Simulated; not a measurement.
# H8Ru2Mg4AuBa2Sb, PBE: a self-consistent calculation at fixed positions

Program: an electronic-structure code (development build), plane waves with its own PAW datasets. The cell is a stack of two films. It was generated, and needn't be a real material.

## Input

Lengths are in Å, energies in eV and positions fractional. Keys for the starting density, mixing and convergence are left out.

```yaml
crystal:
  lattice:
    - [5.461317, 0.000945, 0.010874]
    - [0.00089, 5.158058, -0.003717]
    - [0.019986, -0.007262, 10.01148]
  atoms:
    - { symbol: H, position: [0.964956, 0.880537, 0.377631] }
    - { symbol: H, position: [0.610233, 0.385782, 0.103602] }
    - { symbol: H, position: [0.615511, 0.868062, 0.109127] }
    - { symbol: H, position: [0.995442, 0.361364, 0.383851] }
    - { symbol: Ru, position: [0.111292, 0.138062, 0.315766] }
    - { symbol: Ru, position: [0.447248, 0.634019, 0.1873] }
    - { symbol: H, position: [0.960848, 0.120454, 0.190477] }
    - { symbol: H, position: [0.620046, 0.640537, 0.312207] }
    - { symbol: H, position: [0.222612, 0.607927, 0.083349] }
    - { symbol: H, position: [0.350441, 0.147832, 0.426913] }
    - { symbol: Mg, position: [0.309905, 0.152313, 0.068086] }
    - { symbol: Mg, position: [0.289517, 0.610581, 0.423809] }
    - { symbol: Mg, position: [0.925565, 0.641437, 0.209989] }
    - { symbol: Mg, position: [0.625067, 0.172225, 0.285794] }
    - { symbol: Au, position: [0.121465, 0.631192, 0.651816] }
    - { symbol: Ba, position: [0.115054, 0.127678, 0.850636] }
    - { symbol: Sb, position: [0.64017, 0.609113, 0.851225] }
    - { symbol: Ba, position: [0.618575, 0.115242, 0.628545] }
kpoints:
  mp_grid: { grid: [4, 4, 2], shift: [0.5, 0.5, 0.5] }
magnetization:
  spin_polarized: false
scf:
  occupations: { method: fermi_dirac }
  lower_state_search: "off"
hamiltonian:
  pseudopotentials: { kind: paw }
  xc: pbe
basis:
  ecutwfc: 420
```

## Result

- Free energy: -51113.5680 eV per cell, -2839.6427 eV per atom (its zero depends on the PAW datasets)
- Energy extrapolated to zero smearing: -51113.4951 eV per cell
- Valence electrons: 134
- k-points at the start of the run: 16
- Spin: not polarised

Electrons near each atom are the smooth valence density's integral over a sphere (radii in Å: H 0.66, Ru 1.40, Mg 1.40, Au 1.40, Ba 1.40, Sb 1.40). The spheres may overlap, only waves up to 11 Å⁻¹ are summed, and the values aren't ionic charges.

| Atom | Electrons |
|---|---|
| H 1 | 0.69 |
| H 2 | 0.66 |
| H 3 | 0.67 |
| H 4 | 0.81 |
| Ru 5 | 15.79 |
| Ru 6 | 15.64 |
| H 7 | 0.80 |
| H 8 | 0.77 |
| H 9 | 0.72 |
| H 10 | 0.70 |
| Mg 11 | 9.18 |
| Mg 12 | 9.21 |
| Mg 13 | 9.07 |
| Mg 14 | 9.11 |
| Au 15 | 17.82 |
| Ba 16 | 7.48 |
| Sb 17 | 13.03 |
| Ba 18 | 7.39 |

Long-wave Fourier components of the smooth valence density, as its integral over the cell times exp(-iG·r), in electrons:

| h k l | d, Å | Re | Im |
|---|---|---|---|
| 0 0 1 | 10.011 | -2.76 | -20.5 |
| 1 0 0 | 5.461 | -2.02 | -20.6 |
| 0 1 0 | 5.158 | -14.3 | 7.81 |
| 0 0 2 | 5.006 | -34.0 | -3.17 |
| 1 0 1 | 4.802 | -19.7 | 14.6 |
| 1 0 -1 | 4.786 | -6.26 | 2.33 |
| 0 1 -1 | 4.588 | 10.7 | 5.60 |
| 0 1 1 | 4.583 | -9.80 | -7.96 |
| 1 1 0 | 3.751 | 4.28 | -0.97 |
| 1 -1 0 | 3.749 | 5.13 | 1.62 |
| 1 0 2 | 3.697 | -12.5 | -7.60 |
| 1 0 -2 | 3.683 | 2.42 | -10.3 |
| 0 1 -2 | 3.595 | -7.83 | -12.1 |
| 0 1 2 | 3.590 | 17.8 | 2.59 |

This state isn't known to be the ground state.
